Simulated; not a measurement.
# O7Ir2P2, PBE: a self-consistent calculation at fixed positions

Program: an electronic-structure code (development build), plane waves with its own PAW datasets. The cell is a slab in vacuum. It was generated, and needn't be a real material.

## Input

Lengths are in Å, energies in eV and positions fractional. Keys for the starting density, mixing and convergence are left out.

```yaml
crystal:
  lattice:
    - [5.346012, 0.0, 0.0]
    - [0.779052, 4.646728, 0.0]
    - [0.0, 0.0, 14.454293]
  atoms:
    - { symbol: O, position: [0.815606, 0.132316, 0.226531] }
    - { symbol: O, position: [0.089113, 0.274117, 0.005433] }
    - { symbol: O, position: [0.45591, 0.834914, 0.211971] }
    - { symbol: O, position: [0.848904, 0.764797, 0.104345] }
    - { symbol: O, position: [0.220438, 0.430872, 0.27555] }
    - { symbol: Ir, position: [0.421813, 0.729852, 0.336391] }
    - { symbol: Ir, position: [0.212082, 0.535221, 0.124167] }
    - { symbol: P, position: [0.959436, 0.23562, 0.300803] }
    - { symbol: P, position: [0.654874, 0.96581, 0.167855] }
    - { symbol: O, position: [0.376587, 0.768565, 0.020487] }
    - { symbol: O, position: [0.552362, 0.269275, 0.099436] }
kpoints:
  mp_grid: { grid: [4, 4, 1], shift: [0.5, 0.5, 0.0] }
magnetization:
  spin_polarized: false
scf:
  occupations: { method: fermi_dirac }
  lower_state_search: "off"
hamiltonian:
  pseudopotentials: { kind: paw }
  xc: pbe
basis:
  ecutwfc: 420
```

## Result

- Free energy: -29334.5084 eV per cell, -2666.7735 eV per atom (its zero depends on the PAW datasets)
- Energy extrapolated to zero smearing: -29334.3217 eV per cell
- Valence electrons: 86
- k-points at the start of the run: 8
- Spin: not polarised

Electrons near each atom are the smooth valence density's integral over a sphere (radii in Å: O 0.95, Ir 1.40, P 1.39). The spheres may overlap, only waves up to 11 Å⁻¹ are summed, and the values aren't ionic charges.

| Atom | Electrons |
|---|---|
| O 1 | 6.22 |
| O 2 | 5.17 |
| O 3 | 6.04 |
| O 4 | 5.79 |
| O 5 | 5.61 |
| Ir 6 | 15.86 |
| Ir 7 | 15.61 |
| P 8 | 6.18 |
| P 9 | 9.18 |
| O 10 | 5.23 |
| O 11 | 5.63 |

Long-wave Fourier components of the smooth valence density, as its integral over the cell times exp(-iG·r), in electrons:

| h k l | d, Å | Re | Im |
|---|---|---|---|
| 0 0 1 | 14.454 | 26.9 | -59.7 |
| 0 0 2 | 7.227 | -13.6 | -17.7 |
| 1 0 0 | 5.272 | -10.9 | -18.8 |
| 1 0 1 | 4.953 | -5.87 | 4.57 |
| 1 0 -1 | 4.953 | 15.0 | -15.4 |
| 0 0 3 | 4.818 | 7.31 | -7.60 |
| 0 1 0 | 4.647 | -10.2 | 12.1 |
| 0 1 1 | 4.424 | 4.58 | 3.60 |
| 0 1 -1 | 4.424 | -15.0 | -8.92 |
| 1 0 2 | 4.259 | 7.05 | -7.43 |
| 1 0 -2 | 4.259 | 4.07 | 3.70 |
| 0 1 2 | 3.909 | -5.59 | 2.18 |
| 0 1 -2 | 3.909 | 1.35 | -7.61 |
| 1 1 0 | 3.813 | 4.64 | 2.19 |

This state isn't known to be the ground state.
